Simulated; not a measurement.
# O6KClAs4, r2SCAN: a self-consistent calculation at fixed positions

Program: an electronic-structure code (development build), plane waves with its own PAW datasets. The cell is strained, with displaced atoms. It was generated, and needn't be a real material.

## Input

Lengths are in Å, energies in eV and positions fractional. Keys for the starting density, mixing and convergence are left out.

```yaml
crystal:
  lattice:
    - [5.265402, 0.028315, -0.068751]
    - [-2.608179, 4.521231, 0.104711]
    - [-0.116243, 0.137319, 8.509608]
  atoms:
    - { symbol: O, position: [0.515503, 0.99453, 0.329804] }
    - { symbol: O, position: [0.512539, 0.554657, 0.289847] }
    - { symbol: O, position: [0.973458, 0.493659, 0.311503] }
    - { symbol: O, position: [0.014369, 0.493981, 0.678513] }
    - { symbol: O, position: [0.473641, 0.464011, 0.675277] }
    - { symbol: O, position: [0.484578, 0.964276, 0.693078] }
    - { symbol: K, position: [0.983255, 0.992891, 0.521932] }
    - { symbol: Cl, position: [0.996076, 0.002232, 0.036548] }
    - { symbol: As, position: [0.392786, 0.672039, 0.179233] }
    - { symbol: As, position: [0.641857, 0.299764, 0.195362] }
    - { symbol: As, position: [0.34076, 0.685216, 0.796293] }
    - { symbol: As, position: [0.668202, 0.32313, 0.796051] }
kpoints:
  mp_grid: { grid: [4, 4, 2], shift: [0.0, 0.5, 0.5] }
magnetization:
  spin_polarized: false
scf:
  occupations: { method: fermi_dirac }
  lower_state_search: "off"
hamiltonian:
  pseudopotentials: { kind: paw }
  xc: r2scan
basis:
  ecutwfc: 500
```

## Result

- Free energy: -25491.1989 eV per cell, -2124.2666 eV per atom (its zero depends on the PAW datasets)
- Energy extrapolated to zero smearing: -25491.1989 eV per cell
- Valence electrons: 112
- k-points at the start of the run: 16
- Spin: not polarised

Electrons near each atom are the smooth valence density's integral over a sphere (radii in Å: O 0.95, K 1.40, Cl 1.28, As 1.40). The spheres may overlap, only waves up to 11 Å⁻¹ are summed, and the values aren't ionic charges.

| Atom | Electrons |
|---|---|
| O 1 | 5.73 |
| O 2 | 6.34 |
| O 3 | 5.64 |
| O 4 | 5.76 |
| O 5 | 5.73 |
| O 6 | 6.09 |
| K 7 | 7.81 |
| Cl 8 | 6.18 |
| As 9 | 16.07 |
| As 10 | 14.84 |
| As 11 | 15.94 |
| As 12 | 14.70 |

Long-wave Fourier components of the smooth valence density, as its integral over the cell times exp(-iG·r), in electrons:

| h k l | d, Å | Re | Im |
|---|---|---|---|
| 0 0 1 | 8.504 | 3.32 | 0.23 |
| 1 0 0 | 4.575 | -28.1 | 2.94 |
| 0 1 0 | 4.533 | -18.1 | 1.24 |
| 1 -1 0 | 4.530 | -21.2 | 4.88 |
| 0 0 2 | 4.252 | -46.4 | -8.74 |
| 1 -1 -1 | 4.064 | -4.86 | 5.71 |
| 0 1 1 | 4.054 | -4.01 | -0.59 |
| 1 0 -1 | 4.041 | -12.5 | -3.78 |
| 1 0 1 | 4.017 | -2.79 | 2.81 |
| 0 1 -1 | 3.949 | -4.76 | 0.95 |
| 1 -1 1 | 3.935 | -2.06 | -4.26 |
| 1 -1 -2 | 3.163 | 26.5 | 5.65 |
| 0 1 2 | 3.152 | 27.4 | 1.15 |
| 1 0 -2 | 3.126 | 35.4 | -3.40 |

This state isn't known to be the ground state.
